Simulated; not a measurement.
# BeSe, PBEsol: a self-consistent calculation at fixed positions

Program: an electronic-structure code (development build), plane waves with its own PAW datasets. The cell matches entry 9008837 of the Crystallography Open Database, at 1.028 times its volume per atom.

## Input

Lengths are in Å, energies in eV and positions fractional. Keys for the starting density, mixing and convergence are left out.

```yaml
crystal:
  lattice:
    - [0.0, 2.558233, 2.558233]
    - [2.558233, 0.0, 2.558233]
    - [2.558233, 2.558233, 0.0]
  atoms:
    - { symbol: Be, position: [0.0, 0.0, 0.0] }
    - { symbol: Se, position: [0.25, 0.25, 0.25] }
kpoints:
  mp_grid: { grid: [6, 6, 6], shift: [0.0, 0.0, 0.0] }
magnetization:
  spin_polarized: false
scf:
  occupations: { method: fermi_dirac, width: 0.0215 }
  lower_state_search: "off"
hamiltonian:
  pseudopotentials: { kind: paw }
  xc: pbesol
basis:
  ecutwfc: 420
```

## Result

- Free energy: -5516.1570 eV per cell, -2758.0785 eV per atom (its zero depends on the PAW datasets)
- Energy extrapolated to zero smearing: -5516.1570 eV per cell
- Valence electrons: 18
- k-points at the start of the run: 16
- Spin: not polarised

Electrons near each atom are the smooth valence density's integral over a sphere (radii in Å: Be 1.31, Se 1.40). The spheres may overlap, only waves up to 11 Å⁻¹ are summed, and the values aren't ionic charges.

| Atom | Electrons |
|---|---|
| Be 1 | 2.20 |
| Se 2 | 15.28 |

Long-wave Fourier components of the smooth valence density, as its integral over the cell times exp(-iG·r), in electrons:

| h k l | d, Å | Re | Im |
|---|---|---|---|
| 0 0 1 | 2.954 | 0.53 | -10.8 |
| 0 1 0 | 2.954 | 0.53 | -10.8 |
| 1 0 0 | 2.954 | 0.53 | -10.8 |
| 1 1 1 | 2.954 | 0.53 | 10.8 |
| 0 1 1 | 2.558 | -9.41 | 0.00 |
| 1 0 1 | 2.558 | -9.41 | 0.00 |
| 1 1 0 | 2.558 | -9.41 | 0.00 |
| 0 1 -1 | 1.809 | 6.97 | 0.00 |
| 1 0 -1 | 1.809 | 6.97 | 0.00 |
| 1 1 2 | 1.809 | 6.97 | 0.00 |
| 1 2 1 | 1.809 | 6.97 | 0.00 |
| 1 -1 0 | 1.809 | 6.97 | 0.00 |
| 2 1 1 | 1.809 | 6.97 | 0.00 |
| 0 1 2 | 1.543 | -0.11 | 5.76 |

This state isn't known to be the ground state.
